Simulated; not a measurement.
# Rh2O3Pr, HSE06: a self-consistent calculation at fixed positions

Program: an electronic-structure code (development build), plane waves with its own PAW datasets. The cell is a known structure type with other elements put in, at an estimated volume. It was generated, and needn't be a real material.

## Input

Lengths are in Å, energies in eV and positions fractional. Keys for the starting density, mixing and convergence are left out.

```yaml
crystal:
  lattice:
    - [0.0, 4.529507, 0.0]
    - [4.869092, -2.264753, 0.0]
    - [0.0, 0.0, -3.554437]
  atoms:
    - { symbol: Rh, position: [0.6595, 0.319, 0.5] }
    - { symbol: Rh, position: [0.3405, 0.681, 0.5] }
    - { symbol: O, position: [0.5, 0.0, 0.0] }
    - { symbol: O, position: [0.8569, 0.7138, 0.5] }
    - { symbol: O, position: [0.1431, 0.2862, 0.5] }
    - { symbol: Pr, position: [0.0, 0.0, 0.0] }
kpoints:
  mp_grid: { grid: [3, 2, 3], shift: [0, 0, 0] }
magnetization:
  spin_polarized: false
scf:
  occupations: { method: gaussian, width: 0.0129 }
hamiltonian:
  pseudopotentials: { kind: paw }
  xc: hse06
total_charge: -1
basis:
  ecutwfc: 420
```

## Result

The hybrid ran on the mesh above. Its free energy and density were then corrected to a 5×4×5 mesh, by adding the change that a PBE run showed between the two meshes.

- Free energy: -21430.6997 eV per cell, -3571.7833 eV per atom (its zero depends on the PAW datasets)
- Valence electrons: 66
- k-points at the start of the run: 8
- Spin: not polarised

Electrons near each atom are the smooth valence density's integral over a sphere (radii in Å: Rh 1.40, O 0.95, Pr 1.40). The spheres may overlap, only waves up to 11 Å⁻¹ are summed, and the values aren't ionic charges.

| Atom | Electrons |
|---|---|
| Rh 1 | 16.51 |
| Rh 2 | 16.51 |
| O 3 | 5.73 |
| O 4 | 5.85 |
| O 5 | 5.85 |
| Pr 6 | 10.86 |

Long-wave Fourier components of the smooth valence density, as its integral over the cell times exp(-iG·r), in electrons:

| h k l | d, Å | Re | Im |
|---|---|---|---|
| 0 1 0 | 4.869 | 0.19 | 0.00 |
| 1 0 0 | 4.107 | -4.91 | 0.00 |
| 1 -1 0 | 4.107 | -4.91 | 0.00 |
| 0 0 1 | 3.554 | -21.9 | 0.00 |
| 0 1 1 | 2.871 | 20.3 | 0.00 |
| 0 1 -1 | 2.871 | 20.3 | 0.00 |
| 1 0 1 | 2.688 | 5.85 | 0.00 |
| 1 0 -1 | 2.688 | 5.85 | 0.00 |
| 1 -1 1 | 2.688 | 5.85 | 0.00 |
| 1 -1 -1 | 2.688 | 5.85 | 0.00 |
| 1 1 0 | 2.639 | 12.5 | 0.00 |
| 1 -2 0 | 2.639 | 12.5 | 0.00 |
| 0 2 0 | 2.434 | -10.7 | 0.00 |
| 2 -1 0 | 2.265 | 30.3 | 0.00 |

A later search on this cell and these settings reached a state 24 meV per atom lower, so the state above isn't the ground state.
